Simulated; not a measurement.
# PdSbYb, r2SCAN: a self-consistent calculation at fixed positions

Program: an electronic-structure code (development build), plane waves with its own PAW datasets. The cell matches entry 1538721 of the Crystallography Open Database, at 1.047 times its volume per atom.

## Input

Lengths are in Å, energies in eV and positions fractional. Keys for the starting density, mixing and convergence are left out.

```yaml
crystal:
  lattice:
    - [0.0, 3.28565218, 3.28565218]
    - [3.28565218, 0.0, 3.28565218]
    - [3.28565218, 3.28565218, 0.0]
  atoms:
    - { symbol: Pd, position: [0.0, 0.0, 0.0], spin: 1.0 }
    - { symbol: Sb, position: [0.5, 0.5, 0.5], spin: 0.0 }
    - { symbol: Yb, position: [0.25, 0.25, 0.25], spin: 1.0 }
kpoints:
  mp_grid: { grid: [5, 5, 5], shift: [0.0, 0.0, 0.0] }
magnetization:
  spin_polarized: true
scf:
  occupations: { method: cold, width: 0.0103 }
hamiltonian:
  pseudopotentials: { kind: paw }
  xc: r2scan
basis:
  ecutwfc: 500
```

## Result

- Free energy: -27291.6108 eV per cell, -9097.2036 eV per atom (its zero depends on the PAW datasets)
- Energy extrapolated to zero smearing: -27291.6108 eV per cell
- Valence electrons: 57
- k-points at the start of the run: 63 (the crystal's symmetry wasn't imposed)
- Spin: collinear
- Total spin moment of the cell: about 0.3 μB

Electrons near each atom are the smooth valence density's integral over a sphere (radii in Å: Pd 1.40, Sb 1.40, Yb 1.40). The spheres may overlap, only waves up to 11 Å⁻¹ are summed, and the values aren't ionic charges. The spin moments are the program's own, from other spheres that don't overlap.

| Atom | Electrons | Spin moment, μB |
|---|---|---|
| Pd 1 | 17.23 | -0.02 |
| Sb 2 | 13.28 | -0.02 |
| Yb 3 | 22.27 | 0.32 |

Long-wave Fourier components of the smooth valence density, as its integral over the cell times exp(-iG·r), in electrons:

| h k l | d, Å | Re | Im |
|---|---|---|---|
| 0 0 1 | 3.794 | 3.07 | -18.5 |
| 0 1 0 | 3.794 | 3.07 | -18.5 |
| 1 0 0 | 3.794 | 3.07 | -18.5 |
| 1 1 1 | 3.794 | 3.07 | 18.5 |
| 0 1 1 | 3.286 | 4.76 | 0.00 |
| 1 0 1 | 3.286 | 4.76 | 0.00 |
| 1 1 0 | 3.286 | 4.76 | 0.00 |
| 1 2 1 | 2.323 | 29.7 | 0.00 |
| 2 1 1 | 2.323 | 29.7 | 0.00 |
| 0 1 -1 | 2.323 | 29.7 | 0.00 |
| 1 0 -1 | 2.323 | 29.7 | 0.00 |
| 1 1 2 | 2.323 | 29.7 | 0.00 |
| 1 -1 0 | 2.323 | 29.7 | 0.00 |
| 0 1 2 | 1.981 | 1.59 | 11.7 |

This state isn't known to be the ground state.
